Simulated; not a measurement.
# Sn4Nb10Si2, r2SCAN: a self-consistent calculation at fixed positions

Program: an electronic-structure code (development build), plane waves with its own PAW datasets. The cell matches entry 1528586 of the Crystallography Open Database, at 0.978 times its volume per atom.

## Input

Lengths are in Å, energies in eV and positions fractional. Keys for the starting density, mixing and convergence are left out.

```yaml
crystal:
  lattice:
    - [0.0, 0.0, 5.100373]
    - [5.231903, -5.231903, 2.550187]
    - [5.231903, 5.231903, -2.550187]
  atoms:
    - { symbol: Sn, position: [0.6683, 0.5, 0.8366] }
    - { symbol: Sn, position: [0.1683, 0.1634, 0.5] }
    - { symbol: Sn, position: [0.3317, 0.5, 0.1634] }
    - { symbol: Sn, position: [0.8317, 0.8366, 0.5] }
    - { symbol: Nb, position: [0.21346, 0.85692, 0.28384] }
    - { symbol: Nb, position: [0.07038, 0.71616, 0.85692] }
    - { symbol: Nb, position: [0.78654, 0.14308, 0.71616] }
    - { symbol: Nb, position: [0.92962, 0.28384, 0.14308] }
    - { symbol: Nb, position: [0.28654, 0.28384, 0.85692] }
    - { symbol: Nb, position: [0.42962, 0.85692, 0.71616] }
    - { symbol: Nb, position: [0.71346, 0.71616, 0.14308] }
    - { symbol: Nb, position: [0.57038, 0.14308, 0.28384] }
    - { symbol: Nb, position: [0.75, 0.5, 0.5] }
    - { symbol: Nb, position: [0.25, 0.5, 0.5] }
    - { symbol: Si, position: [0.25, 0.0, 0.0] }
    - { symbol: Si, position: [0.75, 0.0, 0.0] }
kpoints:
  mp_grid: { grid: [4, 3, 3], shift: [0.0, 0.0, 0.0] }
magnetization:
  spin_polarized: false
scf:
  occupations: { method: fermi_dirac }
  lower_state_search: "off"
hamiltonian:
  pseudopotentials: { kind: paw }
  xc: r2scan
basis:
  ecutwfc: 500
```

## Result

- Free energy: -71075.1035 eV per cell, -4442.1940 eV per atom (its zero depends on the PAW datasets)
- Energy extrapolated to zero smearing: -71074.9531 eV per cell
- Valence electrons: 194
- k-points at the start of the run: 14
- Spin: not polarised

Electrons near each atom are the smooth valence density's integral over a sphere (radii in Å: Sn 1.40, Nb 1.40, Si 1.40). The spheres may overlap, only waves up to 11 Å⁻¹ are summed, and the values aren't ionic charges.

| Atom | Electrons |
|---|---|
| Sn 1 | 12.73 |
| Sn 2 | 12.73 |
| Sn 3 | 12.73 |
| Sn 4 | 12.73 |
| Nb 5 | 11.40 |
| Nb 6 | 11.40 |
| Nb 7 | 11.40 |
| Nb 8 | 11.40 |
| Nb 9 | 11.40 |
| Nb 10 | 11.40 |
| Nb 11 | 11.40 |
| Nb 12 | 11.40 |
| Nb 13 | 11.59 |
| Nb 14 | 11.59 |
| Si 15 | 3.91 |
| Si 16 | 3.91 |

Long-wave Fourier components of the smooth valence density, as its integral over the cell times exp(-iG·r), in electrons:

| h k l | d, Å | Re | Im |
|---|---|---|---|
| 0 1 0 | 7.399 | -9.71 | 0.00 |
| 0 0 1 | 7.399 | -9.71 | 0.00 |
| 0 1 1 | 5.232 | -8.47 | 0.00 |
| 0 1 -1 | 5.232 | -8.47 | 0.00 |
| 0 2 0 | 3.700 | -7.49 | 0.00 |
| 0 0 2 | 3.700 | -7.49 | 0.00 |
| 1 2 0 | 3.448 | -9.64 | 0.00 |
| 1 2 -1 | 3.448 | 9.64 | 0.00 |
| 1 0 1 | 3.448 | -9.64 | 0.00 |
| 1 0 -2 | 3.448 | 9.64 | 0.00 |
| 1 1 1 | 3.448 | 9.64 | 0.00 |
| 1 1 -2 | 3.448 | -9.64 | 0.00 |
| 1 -1 0 | 3.448 | 9.64 | 0.00 |
| 1 -1 -1 | 3.448 | -9.64 | 0.00 |

This state isn't known to be the ground state.
